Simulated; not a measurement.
# In2C2Dy, a composed functional: a self-consistent calculation at fixed positions

Program: an electronic-structure code (development build), plane waves with its own PAW datasets. The cell is a known structure type with other elements put in, then strained and with its atoms displaced. It was generated, and needn't be a real material.

## Input

Lengths are in Å, energies in eV and positions fractional. Keys for the starting density, mixing and convergence are left out.

```yaml
crystal:
  lattice:
    - [0.009357, 4.050553, -0.007469]
    - [4.06991, 0.009357, -0.019743]
    - [2.065701, 2.039817, -5.53126]
  atoms:
    - { symbol: In, position: [0.411437, 0.380262, 0.241638] }
    - { symbol: In, position: [0.641637, 0.644282, 0.75043] }
    - { symbol: C, position: [0.761385, 0.282411, 0.498519] }
    - { symbol: C, position: [0.26195, 0.756455, 0.493703] }
    - { symbol: Dy, position: [0.969648, 0.997654, 0.995601] }
kpoints:
  mp_grid: { grid: [5, 5, 3], shift: [0.5, 0.0, 0.5] }
magnetization:
  spin_polarized: false
scf:
  occupations: { method: fermi_dirac }
  lower_state_search: "off"
hamiltonian:
  pseudopotentials: { kind: paw }
  xc: { exchange: { pbe: 0.27, b88: 0.73 }, correlation: pbe }
basis:
  ecutwfc: 420
```

## Result

- Free energy: -22345.0100 eV per cell, -4469.0020 eV per atom (its zero depends on the PAW datasets)
- Energy extrapolated to zero smearing: -22344.6062 eV per cell
- Valence electrons: 54
- k-points at the start of the run: 38
- Spin: not polarised

Electrons near each atom are the smooth valence density's integral over a sphere (radii in Å: In 1.40, C 1.06, Dy 1.40). The spheres may overlap, only waves up to 11 Å⁻¹ are summed, and the values aren't ionic charges.

| Atom | Electrons |
|---|---|
| In 1 | 11.63 |
| In 2 | 11.63 |
| C 3 | 3.30 |
| C 4 | 3.30 |
| Dy 5 | 17.93 |

Long-wave Fourier components of the smooth valence density, as its integral over the cell times exp(-iG·r), in electrons:

| h k l | d, Å | Re | Im |
|---|---|---|---|
| 0 0 1 | 5.517 | 10.7 | 0.32 |
| 0 1 1 | 3.830 | 1.48 | 1.30 |
| 1 0 1 | 3.807 | 1.97 | 4.96 |
| 0 1 0 | 3.807 | 1.97 | 1.23 |
| 1 0 0 | 3.798 | 0.96 | 5.06 |
| 1 1 1 | 2.877 | 21.8 | 0.43 |
| 1 -1 0 | 2.864 | 22.0 | 0.64 |
| 0 0 2 | 2.759 | 2.22 | 0.17 |
| 0 1 2 | 2.742 | 20.1 | 0.64 |
| 1 0 2 | 2.728 | 21.3 | 1.78 |
| 1 0 -1 | 2.718 | 20.3 | 0.28 |
| 0 1 -1 | 2.716 | 21.8 | -1.18 |
| 1 1 2 | 2.561 | 15.0 | 2.25 |
| 1 -1 -1 | 2.547 | 16.5 | 1.53 |

This state isn't known to be the ground state.
